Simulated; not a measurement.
# Y2P4Cu2, a composed functional: a self-consistent calculation at fixed positions

Program: an electronic-structure code (development build), plane waves with its own PAW datasets. The cell is a known structure type with other elements put in, at an estimated volume. It was generated, and needn't be a real material.

## Input

Lengths are in Å, energies in eV and positions fractional. Keys for the starting density, mixing and convergence are left out.

```yaml
crystal:
  lattice:
    - [3.731971, 0.0, 0.0]
    - [0.0, 3.731971, 0.0]
    - [0.0, 0.0, 9.484467]
  atoms:
    - { symbol: "Y", position: [0.25, 0.25, 0.23757] }
    - { symbol: "Y", position: [0.75, 0.75, 0.76243] }
    - { symbol: P, position: [0.75, 0.25, 0.0] }
    - { symbol: P, position: [0.25, 0.75, 0.0] }
    - { symbol: P, position: [0.75, 0.75, 0.33914] }
    - { symbol: P, position: [0.25, 0.25, 0.66086] }
    - { symbol: Cu, position: [0.75, 0.25, 0.5] }
    - { symbol: Cu, position: [0.25, 0.75, 0.5] }
kpoints:
  mp_grid: { grid: [5, 5, 2], shift: [0.5, 0.5, 0.5] }
magnetization:
  spin_polarized: false
scf:
  occupations: { method: fermi_dirac }
  lower_state_search: "off"
hamiltonian:
  pseudopotentials: { kind: paw }
  xc: { exchange: r2scan, correlation: pbesol }
basis:
  ecutwfc: 500
```

## Result

- Free energy: -24059.5664 eV per cell, -3007.4458 eV per atom (its zero depends on the PAW datasets)
- Energy extrapolated to zero smearing: -24059.5135 eV per cell
- Valence electrons: 80
- k-points at the start of the run: 6
- Spin: not polarised

Electrons near each atom are the smooth valence density's integral over a sphere (radii in Å: Y 1.40, P 1.39, Cu 1.40). The spheres may overlap, only waves up to 11 Å⁻¹ are summed, and the values aren't ionic charges.

| Atom | Electrons |
|---|---|
| Y 1 | 8.99 |
| Y 2 | 8.99 |
| P 3 | 4.55 |
| P 4 | 4.55 |
| P 5 | 4.89 |
| P 6 | 4.89 |
| Cu 7 | 18.97 |
| Cu 8 | 18.97 |

Long-wave Fourier components of the smooth valence density, as its integral over the cell times exp(-iG·r), in electrons:

| h k l | d, Å | Re | Im |
|---|---|---|---|
| 0 0 1 | 9.485 | -31.0 | 0.00 |
| 0 0 2 | 4.742 | 22.0 | 0.00 |
| 0 1 1 | 3.473 | -8.05 | 0.00 |
| 0 1 -1 | 3.473 | 8.05 | 0.00 |
| 1 0 1 | 3.473 | -8.05 | 0.00 |
| 1 0 -1 | 3.473 | 8.05 | 0.00 |
| 0 0 3 | 3.162 | -24.6 | 0.00 |
| 0 1 2 | 2.933 | -4.73 | 0.00 |
| 0 1 -2 | 2.933 | 4.73 | 0.00 |
| 1 0 2 | 2.933 | -4.73 | 0.00 |
| 1 0 -2 | 2.933 | 4.73 | 0.00 |
| 1 1 0 | 2.639 | 18.5 | 0.00 |
| 1 -1 0 | 2.639 | -18.5 | 0.00 |
| 1 1 1 | 2.542 | -23.9 | 0.00 |

This state isn't known to be the ground state.
